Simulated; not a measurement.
# CsCrP2S6Se, r2SCAN: a self-consistent calculation at fixed positions

Program: an electronic-structure code (development build), plane waves with its own PAW datasets. The cell is a crystal's, with a point defect. It was generated, and needn't be a real material.

## Input

Lengths are in Å, energies in eV and positions fractional. Keys for the starting density, mixing and convergence are left out.

```yaml
crystal:
  lattice:
    - [4.356341, 4.676151, 0.029115]
    - [4.338557, -4.660154, 0.010303]
    - [0.870001, -0.01153, -6.556628]
  atoms:
    - { symbol: Cs, position: [0.889222, 0.089513, 0.002771] }
    - { symbol: Cr, position: [0.495594, 0.497961, 0.487493] }
    - { symbol: P, position: [0.94396, 0.658295, 0.5617] }
    - { symbol: P, position: [0.330227, 0.034933, 0.464662] }
    - { symbol: S, position: [0.686662, 0.642345, 0.756757] }
    - { symbol: S, position: [0.341146, 0.339925, 0.241333] }
    - { symbol: S, position: [0.838926, 0.536011, 0.340161] }
    - { symbol: Se, position: [0.464538, 0.120706, 0.659989] }
    - { symbol: S, position: [0.167076, 0.514894, 0.729142] }
    - { symbol: S, position: [0.448061, 0.819555, 0.277309] }
    - { symbol: S, position: [0.010756, 0.994874, 0.523111] }
kpoints:
  mp_grid: { grid: [3, 3, 3], shift: [0.5, 0.0, 0.5] }
magnetization:
  spin_polarized: false
scf:
  occupations: { method: fermi_dirac }
  lower_state_search: "off"
hamiltonian:
  pseudopotentials: { kind: paw }
  xc: r2scan
basis:
  ecutwfc: 500
```

## Result

- Free energy: -21501.2766 eV per cell, -1954.6615 eV per atom (its zero depends on the PAW datasets)
- Energy extrapolated to zero smearing: -21501.1489 eV per cell
- Valence electrons: 85
- k-points at the start of the run: 14
- Spin: not polarised

Electrons near each atom are the smooth valence density's integral over a sphere (radii in Å: Cs 1.40, Cr 1.40, P 1.39, S 1.32, Se 1.40). The spheres may overlap, only waves up to 11 Å⁻¹ are summed, and the values aren't ionic charges.

| Atom | Electrons |
|---|---|
| Cs 1 | 6.70 |
| Cr 2 | 13.50 |
| P 3 | 5.83 |
| P 4 | 6.72 |
| S 5 | 5.54 |
| S 6 | 5.32 |
| S 7 | 5.72 |
| Se 8 | 15.83 |
| S 9 | 5.39 |
| S 10 | 5.45 |
| S 11 | 5.61 |

Long-wave Fourier components of the smooth valence density, as its integral over the cell times exp(-iG·r), in electrons:

| h k l | d, Å | Re | Im |
|---|---|---|---|
| 0 0 1 | 6.561 | -29.7 | 8.28 |
| 1 0 0 | 6.348 | -19.1 | -2.93 |
| 0 1 0 | 6.322 | -3.26 | -5.36 |
| 0 1 1 | 4.787 | 11.5 | 4.43 |
| 1 0 1 | 4.784 | 15.9 | 2.97 |
| 1 -1 0 | 4.668 | 9.92 | -10.8 |
| 1 0 -1 | 4.368 | 16.5 | 9.12 |
| 0 1 -1 | 4.349 | 3.41 | -6.07 |
| 1 1 0 | 4.312 | -3.98 | 4.09 |
| 1 1 1 | 3.834 | -7.73 | -10.0 |
| 1 -1 -1 | 3.811 | -13.3 | 20.3 |
| 1 -1 1 | 3.796 | 0.71 | 10.3 |
| 1 1 -1 | 3.410 | 8.16 | 7.36 |
| 0 0 2 | 3.280 | 1.36 | -7.46 |

This state isn't known to be the ground state.
